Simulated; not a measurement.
# Pr2Ga6Cu2, r2SCAN: a self-consistent calculation at fixed positions

Program: an electronic-structure code (development build), plane waves with its own PAW datasets. The cell is a crystal's, with a point defect. It was generated, and needn't be a real material.

## Input

Lengths are in Å, energies in eV and positions fractional. Keys for the starting density, mixing and convergence are left out.

```yaml
crystal:
  lattice:
    - [-2.093922, 2.093453, 5.102195]
    - [4.157777, -0.039881, 0.003939]
    - [-0.079762, 8.21445, 0.031943]
  atoms:
    - { symbol: Pr, position: [0.329046, 0.16588, 0.891945] }
    - { symbol: Pr, position: [0.303691, 0.135606, 0.417148] }
    - { symbol: Ga, position: [0.04867, 0.544556, 0.25329] }
    - { symbol: Cu, position: [0.054655, 0.537948, 0.744644] }
    - { symbol: Ga, position: [0.778861, 0.370291, 0.541671] }
    - { symbol: Ga, position: [0.764718, 0.393678, 0.060295] }
    - { symbol: Ga, position: [0.795784, 0.885442, 0.294111] }
    - { symbol: Ga, position: [0.78833, 0.9078, 0.819867] }
    - { symbol: Ga, position: [0.485698, 0.727274, 0.647406] }
    - { symbol: Cu, position: [0.526382, 0.761449, 0.117566] }
kpoints:
  mp_grid: { grid: [4, 5, 3], shift: [0.5, 0.0, 0.0] }
magnetization:
  spin_polarized: false
scf:
  occupations: { method: fermi_dirac }
  lower_state_search: standard
hamiltonian:
  pseudopotentials: { kind: paw }
  xc: r2scan
basis:
  ecutwfc: 500
```

## Result

- Free energy: -49903.1224 eV per cell, -4990.3122 eV per atom (its zero depends on the PAW datasets)
- Energy extrapolated to zero smearing: -49902.7983 eV per cell
- Valence electrons: 142
- k-points at the start of the run: 30
- Spin: not polarised

Electrons near each atom are the smooth valence density's integral over a sphere (radii in Å: Pr 1.40, Ga 1.40, Cu 1.40). The spheres may overlap, only waves up to 11 Å⁻¹ are summed, and the values aren't ionic charges.

| Atom | Electrons |
|---|---|
| Pr 1 | 10.46 |
| Pr 2 | 10.43 |
| Ga 3 | 12.51 |
| Cu 4 | 18.93 |
| Ga 5 | 12.39 |
| Ga 6 | 12.31 |
| Ga 7 | 12.33 |
| Ga 8 | 12.33 |
| Ga 9 | 12.55 |
| Cu 10 | 18.94 |

Long-wave Fourier components of the smooth valence density, as its integral over the cell times exp(-iG·r), in electrons:

| h k l | d, Å | Re | Im |
|---|---|---|---|
| 0 0 1 | 7.597 | 5.66 | 2.93 |
| 1 0 1 | 5.256 | -0.41 | 11.8 |
| 1 0 0 | 5.096 | 0.05 | 19.5 |
| 0 1 0 | 3.852 | -15.9 | 19.3 |
| 1 -1 0 | 3.847 | -16.2 | 14.8 |
| 1 0 2 | 3.819 | -14.0 | 26.7 |
| 0 0 2 | 3.799 | -21.3 | -11.7 |
| 1 -1 1 | 3.678 | 3.44 | -0.62 |
| 1 0 -1 | 3.640 | -14.4 | -1.41 |
| 0 1 1 | 3.625 | 5.84 | 0.98 |
| 0 1 -1 | 3.273 | -1.69 | 13.0 |
| 1 -1 -1 | 3.229 | 4.03 | 12.5 |
| 1 -1 2 | 2.950 | 20.8 | -2.30 |
| 0 1 2 | 2.894 | 20.9 | -4.19 |

This state isn't known to be the ground state.
